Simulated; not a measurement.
# EuAgK2F6, PBE +U: a self-consistent calculation at fixed positions

Program: an electronic-structure code (development build), plane waves with its own PAW datasets. The cell is a known structure type with other elements put in, at an estimated volume. It was generated, and needn't be a real material.

## Input

Lengths are in Å, energies in eV and positions fractional. Keys for the starting density, mixing and convergence are left out.

```yaml
crystal:
  lattice:
    - [0.0, 4.61203095, 4.61203095]
    - [4.61203095, 0.0, 4.61203095]
    - [4.61203095, 4.61203095, 0.0]
  symmetry: { detect: false, time_reversal: true }
  atoms:
    - { symbol: Eu, position: [0.0, 0.0, 0.0], spin: 6.0 }
    - { symbol: Ag, position: [0.5, 0.5, 0.5] }
    - { symbol: K, position: [0.25, 0.25, 0.25] }
    - { symbol: K, position: [0.75, 0.75, 0.75] }
    - { symbol: F, position: [0.752600213, 0.247399787, 0.247399787] }
    - { symbol: F, position: [0.247399787, 0.752600213, 0.752600213] }
    - { symbol: F, position: [0.247399787, 0.752600213, 0.247399787] }
    - { symbol: F, position: [0.752600213, 0.247399787, 0.752600213] }
    - { symbol: F, position: [0.247399787, 0.247399787, 0.752600213] }
    - { symbol: F, position: [0.752600213, 0.752600213, 0.247399787] }
kpoints:
  mp_grid: { grid: [4, 4, 4], shift: [0.0, 0.0, 0.0] }
magnetization:
  spin_polarized: true
scf:
  occupations: { method: gaussian, width: 0.0272 }
hamiltonian:
  pseudopotentials: { kind: paw }
  xc: pbe
  hubbard:
    projectors: all-electron-ortho-atomic
    sites: [{ species: Eu, l: f, u_eff: 7.47 }]
basis:
  ecutwfc: 420
```

## Result

- Free energy: -24292.2226 eV per cell, -2429.2223 eV per atom (its zero depends on the PAW datasets)
- Energy extrapolated to zero smearing: -24292.2226 eV per cell
- Valence electrons: 96
- k-points at the start of the run: 36
- Spin: collinear
- Total spin moment of the cell: about 6.0 μB

Electrons near each atom are the smooth valence density's integral over a sphere (radii in Å: Eu 1.40, Ag 1.40, K 1.40, F 0.96). The spheres may overlap, only waves up to 11 Å⁻¹ are summed, and the values aren't ionic charges. The spin moments are the program's own, from other spheres that don't overlap.

| Atom | Electrons | Spin moment, μB |
|---|---|---|
| Eu 1 | 14.66 | 5.89 |
| Ag 2 | 17.94 | -0.03 |
| K 3 | 7.77 | 0.00 |
| K 4 | 7.77 | 0.00 |
| F 5 | 6.69 | -0.01 |
| F 6 | 6.69 | -0.01 |
| F 7 | 6.69 | -0.01 |
| F 8 | 6.69 | -0.01 |
| F 9 | 6.69 | -0.01 |
| F 10 | 6.69 | -0.01 |

Eigenvalues of the Hubbard occupation matrices (spin up; spin down):

- Eu 1 4f: 0.07 1.00 1.00 1.00 1.00 1.00 1.00; 0.00 0.00 0.00 0.00 0.01 0.01 0.01

Long-wave Fourier components of the smooth valence density, as its integral over the cell times exp(-iG·r), in electrons:

| h k l | d, Å | Re | Im |
|---|---|---|---|
| 0 0 1 | 5.325 | -2.39 | 0.00 |
| 0 1 0 | 5.325 | -2.39 | 0.00 |
| 1 0 0 | 5.325 | -2.39 | 0.00 |
| 1 1 1 | 5.325 | -2.39 | 0.00 |
| 0 1 1 | 4.612 | 28.0 | 0.00 |
| 1 0 1 | 4.612 | 28.0 | 0.00 |
| 1 1 0 | 4.612 | 28.0 | 0.00 |
| 1 2 1 | 3.261 | 22.9 | 0.00 |
| 2 1 1 | 3.261 | 22.9 | 0.00 |
| 0 1 -1 | 3.261 | 22.9 | 0.00 |
| 1 0 -1 | 3.261 | 22.9 | 0.00 |
| 1 1 2 | 3.261 | 22.9 | 0.00 |
| 1 -1 0 | 3.261 | 22.9 | 0.00 |
| 0 1 2 | 2.781 | -3.28 | 0.00 |

This state isn't known to be the ground state.
